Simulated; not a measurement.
# S2O8Co2, PBE: a self-consistent calculation at fixed positions

Program: an electronic-structure code (development build), plane waves with its own PAW datasets. The cell is strained, with displaced atoms. It was generated, and needn't be a real material.

## Input

Lengths are in Å, energies in eV and positions fractional. Keys for the starting density, mixing and convergence are left out.

```yaml
crystal:
  lattice:
    - [9.027973, -0.033955, 0.059749]
    - [-0.02624, 6.75476, 0.051161]
    - [-0.518811, 0.038118, 4.858314]
  atoms:
    - { symbol: S, position: [0.317373, 0.25256, 0.952833] }
    - { symbol: S, position: [0.677123, 0.746595, 0.024753] }
    - { symbol: O, position: [0.388525, 0.255406, 0.710779] }
    - { symbol: O, position: [0.623731, 0.752839, 0.27518] }
    - { symbol: Co, position: [0.009994, 0.993822, 0.007108] }
    - { symbol: Co, position: [0.000285, 0.509632, 0.002307] }
    - { symbol: O, position: [0.150296, 0.260016, 0.907025] }
    - { symbol: O, position: [0.852527, 0.744089, 0.086594] }
    - { symbol: O, position: [0.3898, 0.069657, 0.112434] }
    - { symbol: O, position: [0.607902, 0.567818, 0.871689] }
    - { symbol: O, position: [0.623154, 0.926238, 0.896009] }
    - { symbol: O, position: [0.381191, 0.421412, 0.123505] }
kpoints:
  mp_grid: { grid: [2, 3, 4], shift: [0.5, 0.0, 0.5] }
magnetization:
  spin_polarized: false
scf:
  occupations: { method: fermi_dirac }
  lower_state_search: "off"
hamiltonian:
  pseudopotentials: { kind: paw }
  xc: pbe
basis:
  ecutwfc: 420
```

## Result

- Free energy: -16576.2362 eV per cell, -1381.3530 eV per atom (its zero depends on the PAW datasets)
- Energy extrapolated to zero smearing: -16575.7125 eV per cell
- Valence electrons: 94
- k-points at the start of the run: 12
- Spin: not polarised

Electrons near each atom are the smooth valence density's integral over a sphere (radii in Å: S 1.32, O 0.95, Co 1.39). The spheres may overlap, only waves up to 11 Å⁻¹ are summed, and the values aren't ionic charges.

| Atom | Electrons |
|---|---|
| S 1 | 9.96 |
| S 2 | 10.40 |
| O 3 | 5.93 |
| O 4 | 6.01 |
| Co 5 | 15.75 |
| Co 6 | 15.80 |
| O 7 | 5.85 |
| O 8 | 5.76 |
| O 9 | 5.64 |
| O 10 | 5.70 |
| O 11 | 5.88 |
| O 12 | 5.75 |

Long-wave Fourier components of the smooth valence density, as the integral over the cell of the density times exp(-iG·r), in electrons:

| h k l | d, Å | Re | Im |
|---|---|---|---|
| 1 0 0 | 8.983 | 8.21 | -0.77 |
| 0 1 0 | 6.754 | -0.79 | 1.39 |
| 1 -1 0 | 5.414 | 30.2 | -2.15 |
| 1 1 0 | 5.383 | -30.4 | 1.74 |
| 0 0 1 | 4.861 | 59.9 | -0.37 |
| 2 0 0 | 4.492 | 24.6 | -2.04 |
| 1 0 -1 | 4.465 | 17.5 | 0.60 |
| 1 0 1 | 4.108 | 24.2 | -1.53 |
| 0 1 1 | 3.974 | 11.1 | 0.82 |
| 0 1 -1 | 3.918 | -10.7 | 3.11 |
| 1 -1 -1 | 3.754 | 14.1 | -1.87 |
| 2 -1 0 | 3.751 | -14.0 | -2.66 |
| 2 1 0 | 3.730 | 13.4 | -0.90 |
| 1 1 -1 | 3.696 | -15.4 | 0.52 |

This state isn't known to be the ground state. Spin polarisation was switched off, and a magnetic state may lie much lower.
